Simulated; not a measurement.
# Cu2Cl2O4, PBEsol +U: a self-consistent calculation at fixed positions

Program: an electronic-structure code (development build), plane waves with its own PAW datasets. The cell is a known structure type with other elements put in, at an estimated volume. It was generated, and needn't be a real material.

## Input

Lengths are in Å, energies in eV and positions fractional. Keys for the starting density, mixing and convergence are left out.

```yaml
crystal:
  lattice:
    - [1.68438671, 2.91744241, 0.0]
    - [-1.68438671, 2.91744241, 0.0]
    - [0.0, 0.0, 11.90303336]
  atoms:
    - { symbol: Cu, position: [0.3333, 0.3334, 0.25] }
    - { symbol: Cu, position: [0.6666, 0.6667, 0.75] }
    - { symbol: Cl, position: [0.0, 0.0, 0.0] }
    - { symbol: Cl, position: [0.0, 0.0, 0.5] }
    - { symbol: O, position: [0.3333, 0.3334, 0.08976] }
    - { symbol: O, position: [0.6666, 0.6667, 0.58976] }
    - { symbol: O, position: [0.3333, 0.3334, 0.41024] }
    - { symbol: O, position: [0.6667, 0.6667, 0.91024] }
kpoints:
  mp_grid: { grid: [6, 6, 2], shift: [0.0, 0.0, 0.0] }
magnetization:
  spin_polarized: true
scf:
  occupations: { method: fermi_dirac, width: 0.0623 }
hamiltonian:
  pseudopotentials: { kind: paw }
  xc: pbesol
  hubbard:
    projectors: all-electron-ortho-atomic
    sites:
      - { species: Cu, l: d, u_eff: 5.76 }
      - { species: Cl, l: p, u_eff: 0.0 }
    v: [{ species: [Cu, Cl], l: [d, p], v: 1.43, r_cut: 4.266 }]
basis:
  ecutwfc: 420
```

## Result

- Free energy: -17525.2014 eV per cell, -2190.6502 eV per atom (its zero depends on the PAW datasets)
- Energy extrapolated to zero smearing: -17525.1611 eV per cell
- Valence electrons: 76
- k-points at the start of the run: 40
- Spin: collinear, with every site's spin moment under 0.01 μB

Electrons near each atom are the smooth valence density's integral over a sphere (radii in Å: Cu 1.40, Cl 1.28, O 0.95). The spheres may overlap, only waves up to 11 Å⁻¹ are summed, and the values aren't ionic charges.

| Atom | Electrons |
|---|---|
| Cu 1 | 18.57 |
| Cu 2 | 18.57 |
| Cl 3 | 5.90 |
| Cl 4 | 5.90 |
| O 5 | 5.39 |
| O 6 | 5.39 |
| O 7 | 5.39 |
| O 8 | 5.39 |

Long-wave Fourier components of the smooth valence density, as its integral over the cell times exp(-iG·r), in electrons:

| h k l | d, Å | Re | Im |
|---|---|---|---|
| 0 0 2 | 5.952 | -14.1 | 0.00 |
| 0 0 4 | 2.976 | 24.4 | 0.00 |
| 0 1 0 | 2.917 | -16.5 | 0.01 |
| 1 0 0 | 2.917 | -16.5 | -0.01 |
| 1 1 0 | 2.917 | -16.5 | 0.00 |
| 0 1 1 | 2.834 | -32.3 | 0.01 |
| 0 1 -1 | 2.834 | 32.3 | -0.01 |
| 1 0 1 | 2.834 | -32.3 | -0.01 |
| 1 0 -1 | 2.834 | 32.3 | 0.01 |
| 1 1 1 | 2.834 | 32.3 | 0.00 |
| 1 1 -1 | 2.834 | -32.3 | 0.00 |
| 0 1 2 | 2.620 | 15.6 | 0.00 |
| 0 1 -2 | 2.620 | 15.6 | 0.00 |
| 1 0 2 | 2.620 | 15.6 | 0.01 |

This state isn't known to be the ground state.
